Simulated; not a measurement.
# In4H12, r2SCAN: a self-consistent calculation at fixed positions

Program: an electronic-structure code (development build), plane waves with its own PAW datasets. The cell is a known structure type with other elements put in, at an estimated volume. It was generated, and needn't be a real material.

## Input

Lengths are in Å, energies in eV and positions fractional. Keys for the starting density, mixing and convergence are left out.

```yaml
crystal:
  lattice:
    - [6.54376, 0.0, 0.0]
    - [0.0, 6.54376, 0.0]
    - [0.0, 0.0, 6.54376]
  atoms:
    - { symbol: In, position: [0.25, 0.25, 0.25] }
    - { symbol: In, position: [0.25, 0.75, 0.75] }
    - { symbol: In, position: [0.75, 0.75, 0.25] }
    - { symbol: In, position: [0.75, 0.25, 0.75] }
    - { symbol: H, position: [0.184, 0.5, 0.0] }
    - { symbol: H, position: [0.0, 0.684, 0.5] }
    - { symbol: H, position: [0.816, 0.5, 0.0] }
    - { symbol: H, position: [0.0, 0.316, 0.5] }
    - { symbol: H, position: [0.0, 0.184, 0.5] }
    - { symbol: H, position: [0.5, 0.0, 0.684] }
    - { symbol: H, position: [0.0, 0.816, 0.5] }
    - { symbol: H, position: [0.5, 0.0, 0.316] }
    - { symbol: H, position: [0.316, 0.5, 0.0] }
    - { symbol: H, position: [0.5, 0.0, 0.184] }
    - { symbol: H, position: [0.684, 0.5, 0.0] }
    - { symbol: H, position: [0.5, 0.0, 0.816] }
kpoints:
  mp_grid: { grid: [3, 3, 3], shift: [0.5, 0.5, 0.5] }
magnetization:
  spin_polarized: false
scf:
  occupations: { method: fermi_dirac }
  lower_state_search: "off"
hamiltonian:
  pseudopotentials: { kind: paw }
  xc: r2scan
basis:
  ecutwfc: 500
```

## Result

- Free energy: -22628.8821 eV per cell, -1414.3051 eV per atom (its zero depends on the PAW datasets)
- Energy extrapolated to zero smearing: -22628.8037 eV per cell
- Valence electrons: 64
- k-points at the start of the run: 4
- Spin: not polarised

Electrons near each atom are the smooth valence density's integral over a sphere (radii in Å: In 1.40, H 0.66). The spheres may overlap, only waves up to 11 Å⁻¹ are summed, and the values aren't ionic charges.

| Atom | Electrons |
|---|---|
| In 1 | 11.31 |
| In 2 | 11.31 |
| In 3 | 11.31 |
| In 4 | 11.31 |
| H 5 | 0.70 |
| H 6 | 0.70 |
| H 7 | 0.70 |
| H 8 | 0.70 |
| H 9 | 0.70 |
| H 10 | 0.70 |
| H 11 | 0.70 |
| H 12 | 0.70 |
| H 13 | 0.70 |
| H 14 | 0.70 |
| H 15 | 0.70 |
| H 16 | 0.70 |

Long-wave Fourier components of the smooth valence density, as its integral over the cell times exp(-iG·r), in electrons:

| h k l | d, Å | Re | Im |
|---|---|---|---|
| 0 1 1 | 4.627 | -3.10 | 0.00 |
| 0 1 -1 | 4.627 | -3.10 | 0.00 |
| 1 0 1 | 4.627 | -3.10 | 0.00 |
| 1 0 -1 | 4.627 | -3.10 | 0.00 |
| 1 1 0 | 4.627 | -3.10 | 0.00 |
| 1 -1 0 | 4.627 | -3.10 | 0.00 |
| 1 1 1 | 3.778 | 0.00 | 35.8 |
| 1 1 -1 | 3.778 | 0.00 | -35.8 |
| 1 -1 1 | 3.778 | 0.00 | -35.8 |
| 1 -1 -1 | 3.778 | 0.00 | 35.8 |
| 0 0 2 | 3.272 | -28.8 | 0.00 |
| 0 2 0 | 3.272 | -28.8 | 0.00 |
| 2 0 0 | 3.272 | -28.8 | 0.00 |
| 0 1 2 | 2.926 | -4.36 | 0.00 |

This state isn't known to be the ground state.
